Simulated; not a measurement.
# MoKRb2F5, r2SCAN: a self-consistent calculation at fixed positions

Program: an electronic-structure code (development build), plane waves with its own PAW datasets. The cell is a crystal's, with a point defect. It was generated, and needn't be a real material.

## Input

Lengths are in Å, energies in eV and positions fractional. Keys for the starting density, mixing and convergence are left out.

```yaml
crystal:
  lattice:
    - [-0.114765, 4.270936, 4.531002]
    - [4.322819, -0.066617, 4.482855]
    - [4.451954, 4.351924, -0.195753]
  atoms:
    - { symbol: Mo, position: [0.02591, 0.990745, 0.001541] }
    - { symbol: K, position: [0.503283, 0.498973, 0.495442] }
    - { symbol: Rb, position: [0.258151, 0.245447, 0.251984] }
    - { symbol: Rb, position: [0.744924, 0.753511, 0.753602] }
    - { symbol: F, position: [0.769838, 0.236166, 0.234263] }
    - { symbol: F, position: [0.237558, 0.765601, 0.222085] }
    - { symbol: F, position: [0.22672, 0.759791, 0.775034] }
    - { symbol: F, position: [0.772424, 0.233263, 0.77365] }
    - { symbol: F, position: [0.773857, 0.766515, 0.233762] }
kpoints:
  mp_grid: { grid: [4, 4, 4], shift: [0.0, 0.0, 0.0] }
magnetization:
  spin_polarized: false
scf:
  occupations: { method: fermi_dirac, width: 0.0435 }
  lower_state_search: "off"
hamiltonian:
  pseudopotentials: { kind: paw }
  xc: r2scan
basis:
  ecutwfc: 500
```

## Result

- Free energy: -17120.7138 eV per cell, -1902.3015 eV per atom (its zero depends on the PAW datasets)
- Energy extrapolated to zero smearing: -17120.6926 eV per cell
- Valence electrons: 76
- k-points at the start of the run: 36
- Spin: not polarised

Electrons near each atom are the smooth valence density's integral over a sphere (radii in Å: Mo 1.40, K 1.40, Rb 1.40, F 0.96). The spheres may overlap, only waves up to 11 Å⁻¹ are summed, and the values aren't ionic charges.

| Atom | Electrons |
|---|---|
| Mo 1 | 12.76 |
| K 2 | 8.00 |
| Rb 3 | 7.45 |
| Rb 4 | 7.45 |
| F 5 | 6.73 |
| F 6 | 6.80 |
| F 7 | 6.75 |
| F 8 | 6.74 |
| F 9 | 6.71 |

Long-wave Fourier components of the smooth valence density, as its integral over the cell times exp(-iG·r), in electrons:

| h k l | d, Å | Re | Im |
|---|---|---|---|
| 0 0 1 | 5.302 | 8.52 | -6.80 |
| 1 0 0 | 5.176 | 7.50 | 4.90 |
| 0 1 0 | 5.109 | 7.14 | 6.93 |
| 1 1 1 | 5.009 | 8.00 | 5.10 |
| 1 1 0 | 4.598 | 24.0 | 0.32 |
| 0 1 1 | 4.440 | 11.5 | 1.26 |
| 1 0 1 | 4.343 | 11.8 | -1.60 |
| 1 0 -1 | 3.283 | 17.6 | -1.09 |
| 0 1 -1 | 3.210 | 17.2 | 2.32 |
| 1 2 1 | 3.111 | 16.3 | 0.66 |
| 1 1 2 | 3.108 | 5.78 | -0.96 |
| 2 1 1 | 3.107 | 16.6 | -0.41 |
| 1 -1 0 | 3.102 | 5.44 | -1.75 |
| 1 1 -1 | 2.818 | 3.74 | -5.48 |

This state isn't known to be the ground state.
